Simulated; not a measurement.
# N2CFClSr2, PBE: a self-consistent calculation at fixed positions

Program: an electronic-structure code (development build), plane waves with its own PAW datasets. The cell is a crystal's, with a point defect. It was generated, and needn't be a real material.

## Input

Lengths are in Å, energies in eV and positions fractional. Keys for the starting density, mixing and convergence are left out.

```yaml
crystal:
  lattice:
    - [-0.001426, 3.984216, -0.059195]
    - [4.511422, -1.993722, 0.026676]
    - [0.931394, 0.099683, -6.659399]
  atoms:
    - { symbol: "N", position: [0.121698, 0.242985, 0.565497] }
    - { symbol: "N", position: [0.884571, 0.767109, 0.446545] }
    - { symbol: C, position: [0.990892, 0.000936, 0.494847] }
    - { symbol: F, position: [0.360976, 0.730736, 0.851588] }
    - { symbol: Cl, position: [0.631372, 0.248855, 0.141502] }
    - { symbol: Sr, position: [0.336233, 0.635115, 0.26305] }
    - { symbol: Sr, position: [0.7069, 0.382769, 0.73675] }
kpoints:
  mp_grid: { grid: [5, 4, 3], shift: [0.5, 0.0, 0.5] }
magnetization:
  spin_polarized: false
scf:
  occupations: { method: fermi_dirac }
  lower_state_search: "off"
hamiltonian:
  pseudopotentials: { kind: paw }
  xc: pbe
basis:
  ecutwfc: 420
```

## Result

- Free energy: -10004.0402 eV per cell, -1429.1486 eV per atom (its zero depends on the PAW datasets)
- Energy extrapolated to zero smearing: -10004.0402 eV per cell
- Valence electrons: 48
- k-points at the start of the run: 31
- Spin: not polarised

Electrons near each atom are the smooth valence density's integral over a sphere (radii in Å: N 1.02, C 1.06, F 0.96, Cl 1.28, Sr 1.40). The spheres may overlap, only waves up to 11 Å⁻¹ are summed, and the values aren't ionic charges.

| Atom | Electrons |
|---|---|
| N 1 | 5.37 |
| N 2 | 5.60 |
| C 3 | 5.52 |
| F 4 | 6.67 |
| Cl 5 | 6.35 |
| Sr 6 | 8.17 |
| Sr 7 | 8.16 |

Long-wave Fourier components of the smooth valence density, as its integral over the cell times exp(-iG·r), in electrons:

| h k l | d, Å | Re | Im |
|---|---|---|---|
| 0 0 1 | 6.657 | -5.73 | 0.93 |
| 0 1 0 | 4.467 | -6.61 | 1.60 |
| 0 1 1 | 3.974 | 0.08 | -0.72 |
| 1 -1 0 | 3.644 | -3.33 | 1.99 |
| 1 0 0 | 3.631 | -2.95 | -0.74 |
| 0 1 -1 | 3.491 | -5.29 | 1.91 |
| 0 0 2 | 3.328 | -4.96 | 1.36 |
| 1 0 1 | 3.306 | -12.9 | -0.46 |
| 1 -1 -1 | 3.237 | -13.4 | 2.24 |
| 1 -1 1 | 3.158 | -9.17 | -0.85 |
| 1 0 -1 | 3.081 | -9.24 | -1.33 |
| 0 1 2 | 2.867 | -5.44 | -1.24 |
| 1 0 2 | 2.563 | 13.2 | -0.90 |
| 0 1 -2 | 2.507 | 19.4 | -0.56 |

This state isn't known to be the ground state.
